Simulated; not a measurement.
# Rh6P4Mg, PBE: a self-consistent calculation at fixed positions

Program: an electronic-structure code (development build), plane waves with its own PAW datasets. The cell is disordered. It was generated, and needn't be a real material.

## Input

Lengths are in Å, energies in eV and positions fractional. Keys for the starting density, mixing and convergence are left out.

```yaml
crystal:
  lattice:
    - [6.236852, -0.997811, -0.579324]
    - [0.564062, 5.80107, -0.372456]
    - [-0.962378, -0.133152, 4.438194]
  atoms:
    - { symbol: Rh, position: [0.252064, 0.41093, 0.202064] }
    - { symbol: Rh, position: [0.841201, 0.339825, 0.426247] }
    - { symbol: Rh, position: [0.529381, 0.279904, 0.682171] }
    - { symbol: Rh, position: [0.486224, 0.068228, 0.130349] }
    - { symbol: Rh, position: [0.955505, 0.061583, 0.029314] }
    - { symbol: Rh, position: [0.063316, 0.732497, 0.453299] }
    - { symbol: P, position: [0.199253, 0.767222, 0.00398] }
    - { symbol: Mg, position: [0.821143, 0.627926, 0.887761] }
    - { symbol: P, position: [0.158199, 0.135916, 0.616803] }
    - { symbol: P, position: [0.446263, 0.684415, 0.646784] }
    - { symbol: P, position: [0.740281, 0.896149, 0.518571] }
kpoints:
  mp_grid: { grid: [3, 3, 4], shift: [0.5, 0.0, 0.0] }
magnetization:
  spin_polarized: false
scf:
  occupations: { method: fermi_dirac }
  lower_state_search: "off"
hamiltonian:
  pseudopotentials: { kind: paw }
  xc: pbe
basis:
  ecutwfc: 420
```

## Result

- Free energy: -43364.4484 eV per cell, -3942.2226 eV per atom (its zero depends on the PAW datasets)
- Energy extrapolated to zero smearing: -43364.3063 eV per cell
- Valence electrons: 132
- k-points at the start of the run: 19
- Spin: not polarised

Electrons near each atom are the smooth valence density's integral over a sphere (radii in Å: Rh 1.40, P 1.39, Mg 1.40). The spheres may overlap, only waves up to 11 Å⁻¹ are summed, and the values aren't ionic charges.

| Atom | Electrons |
|---|---|
| Rh 1 | 16.48 |
| Rh 2 | 16.42 |
| Rh 3 | 16.48 |
| Rh 4 | 16.51 |
| Rh 5 | 16.51 |
| Rh 6 | 16.81 |
| P 7 | 5.13 |
| Mg 8 | 9.70 |
| P 9 | 4.85 |
| P 10 | 4.81 |
| P 11 | 4.90 |

Long-wave Fourier components of the smooth valence density, as its integral over the cell times exp(-iG·r), in electrons:

| h k l | d, Å | Re | Im |
|---|---|---|---|
| 1 0 0 | 6.038 | 9.78 | 1.17 |
| 0 1 0 | 5.779 | 0.46 | -19.0 |
| 1 -1 0 | 4.383 | -8.81 | -16.0 |
| 0 0 1 | 4.305 | -1.81 | -12.7 |
| 1 0 -1 | 4.145 | 9.27 | 5.12 |
| 1 1 0 | 3.994 | 2.22 | 22.2 |
| 0 1 -1 | 3.698 | 22.9 | -0.12 |
| 1 1 -1 | 3.478 | -14.4 | -10.4 |
| 1 -1 -1 | 3.268 | 0.03 | 1.49 |
| 0 1 1 | 3.249 | 11.5 | -4.02 |
| 1 0 1 | 3.092 | -16.9 | -10.9 |
| 2 0 0 | 3.019 | 15.2 | 9.91 |
| 2 0 -1 | 2.920 | -2.58 | 3.76 |
| 1 -1 1 | 2.906 | 31.5 | 19.4 |

This state isn't known to be the ground state.
